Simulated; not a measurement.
# Br8Cu2Ba2, PBEsol: a self-consistent calculation at fixed positions

Program: an electronic-structure code (development build), plane waves with its own PAW datasets. The cell is a known structure type with other elements put in, at an estimated volume. It was generated, and needn't be a real material.

## Input

Lengths are in Å, energies in eV and positions fractional. Keys for the starting density, mixing and convergence are left out.

```yaml
crystal:
  lattice:
    - [-7.331566, 0.0, 0.0]
    - [0.0, 0.0, 5.328392]
    - [0.0, 9.345422, 2.664196]
  atoms:
    - { symbol: Br, position: [0.9926, 0.0799, 0.8402] }
    - { symbol: Br, position: [0.4926, 0.9201, 0.1598] }
    - { symbol: Br, position: [0.2764, 0.669, 0.662] }
    - { symbol: Br, position: [0.7764, 0.331, 0.338] }
    - { symbol: Cu, position: [0.99884, 0.58647, 0.82706] }
    - { symbol: Cu, position: [0.49884, 0.41353, 0.17294] }
    - { symbol: Ba, position: [0.54, 0.15076, 0.69848] }
    - { symbol: Ba, position: [0.04, 0.84924, 0.30152] }
    - { symbol: Br, position: [0.801, 0.6989, 0.6022] }
    - { symbol: Br, position: [0.301, 0.3011, 0.3978] }
    - { symbol: Br, position: [0.1645, 0.4689, 0.0622] }
    - { symbol: Br, position: [0.6645, 0.5311, 0.9378] }
kpoints:
  mp_grid: { grid: [3, 4, 2], shift: [0.5, 0.5, 0.5] }
magnetization:
  spin_polarized: false
scf:
  occupations: { method: fermi_dirac }
  lower_state_search: "off"
hamiltonian:
  pseudopotentials: { kind: paw }
  xc: pbesol
basis:
  ecutwfc: 420
```

## Result

- Free energy: -46808.8641 eV per cell, -3900.7387 eV per atom (its zero depends on the PAW datasets)
- Energy extrapolated to zero smearing: -46808.7619 eV per cell
- Valence electrons: 114
- k-points at the start of the run: 8
- Spin: not polarised

Electrons near each atom are the smooth valence density's integral over a sphere (radii in Å: Br 1.40, Cu 1.40, Ba 1.40). The spheres may overlap, only waves up to 11 Å⁻¹ are summed, and the values aren't ionic charges.

| Atom | Electrons |
|---|---|
| Br 1 | 6.04 |
| Br 2 | 6.04 |
| Br 3 | 6.09 |
| Br 4 | 6.09 |
| Cu 5 | 18.28 |
| Cu 6 | 18.28 |
| Ba 7 | 7.28 |
| Ba 8 | 7.28 |
| Br 9 | 6.08 |
| Br 10 | 6.08 |
| Br 11 | 6.06 |
| Br 12 | 6.06 |

Long-wave Fourier components of the smooth valence density, as its integral over the cell times exp(-iG·r), in electrons:

| h k l | d, Å | Re | Im |
|---|---|---|---|
| 0 0 1 | 9.345 | 13.3 | 0.00 |
| 1 0 1 | 5.768 | -4.55 | 25.7 |
| 1 0 -1 | 5.768 | 4.55 | -25.7 |
| 0 1 0 | 5.124 | -31.1 | 0.00 |
| 0 1 1 | 5.124 | -31.1 | 0.00 |
| 0 0 2 | 4.673 | -27.3 | 0.00 |
| 1 1 0 | 4.200 | 0.47 | 21.3 |
| 1 1 1 | 4.200 | -0.47 | -21.3 |
| 1 -1 0 | 4.200 | -0.47 | -21.3 |
| 1 -1 -1 | 4.200 | 0.47 | 21.3 |
| 0 1 2 | 4.049 | 1.21 | 0.00 |
| 0 1 -1 | 4.049 | 1.21 | 0.00 |
| 1 0 2 | 3.940 | -3.93 | 35.5 |
| 1 0 -2 | 3.940 | 3.93 | -35.5 |

This state isn't known to be the ground state.
